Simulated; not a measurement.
# Pb2Ti2O6, PBE: a self-consistent calculation at fixed positions

Program: an electronic-structure code (development build), plane waves with its own PAW datasets. The cell matches entry 2107523 of the Crystallography Open Database, at 1.044 times its volume per atom.

## Input

Lengths are in Å, energies in eV and positions fractional. Keys for the starting density, mixing and convergence are left out.

```yaml
crystal:
  lattice:
    - [3.968823, 0.0, 0.0]
    - [0.0, 3.968823, 0.0]
    - [0.0, 0.0, 8.369056]
  atoms:
    - { symbol: Pb, position: [0.0, 0.0, 0.0] }
    - { symbol: Pb, position: [0.0, 0.0, 0.5] }
    - { symbol: Ti, position: [0.5, 0.5, 0.26735] }
    - { symbol: Ti, position: [0.5, 0.5, 0.76735] }
    - { symbol: O, position: [0.5, 0.5, 0.051] }
    - { symbol: O, position: [0.5, 0.5, 0.551] }
    - { symbol: O, position: [0.5, 0.0, 0.3025] }
    - { symbol: O, position: [0.5, 0.0, 0.8025] }
    - { symbol: O, position: [0.0, 0.5, 0.3025] }
    - { symbol: O, position: [0.0, 0.5, 0.8025] }
kpoints:
  mp_grid: { grid: [5, 5, 2], shift: [0.5, 0.5, 0.5] }
magnetization:
  spin_polarized: true
  magnetic_field: -34.62
scf:
  occupations: { method: fermi_dirac, width: 0.0372 }
hamiltonian:
  pseudopotentials: { kind: paw }
  xc: pbe
basis:
  ecutwfc: 420
```

## Result

- Free energy: -32224.9096 eV per cell, -3222.4910 eV per atom (its zero depends on the PAW datasets)
- Energy extrapolated to zero smearing: -32224.9096 eV per cell
- Valence electrons: 88
- k-points at the start of the run: 6
- Spin: collinear, with every site's spin moment under 0.01 μB

Electrons near each atom are the smooth valence density's integral over a sphere (radii in Å: Pb 1.40, Ti 1.40, O 0.95). The spheres may overlap, only waves up to 11 Å⁻¹ are summed, and the values aren't ionic charges.

| Atom | Electrons |
|---|---|
| Pb 1 | 11.79 |
| Pb 2 | 11.79 |
| Ti 3 | 11.76 |
| Ti 4 | 11.76 |
| O 5 | 5.66 |
| O 6 | 5.66 |
| O 7 | 5.67 |
| O 8 | 5.67 |
| O 9 | 5.67 |
| O 10 | 5.67 |

Long-wave Fourier components of the smooth valence density, as its integral over the cell times exp(-iG·r), in electrons:

| h k l | d, Å | Re | Im |
|---|---|---|---|
| 0 0 2 | 4.184 | -6.03 | 10.3 |
| 0 1 0 | 3.969 | -8.69 | 0.00 |
| 1 0 0 | 3.969 | -8.69 | 0.00 |
| 0 1 2 | 2.880 | 20.8 | 2.24 |
| 0 1 -2 | 2.880 | 20.8 | -2.24 |
| 1 0 2 | 2.880 | 20.8 | 2.24 |
| 1 0 -2 | 2.880 | 20.8 | -2.24 |
| 1 1 0 | 2.806 | 18.8 | 0.00 |
| 1 -1 0 | 2.806 | 18.8 | 0.00 |
| 1 1 2 | 2.331 | 17.2 | -11.0 |
| 1 1 -2 | 2.331 | 17.2 | 11.0 |
| 1 -1 2 | 2.331 | 17.2 | -11.0 |
| 1 -1 -2 | 2.331 | 17.2 | 11.0 |
| 0 0 4 | 2.092 | 23.4 | -23.0 |

This state isn't known to be the ground state.
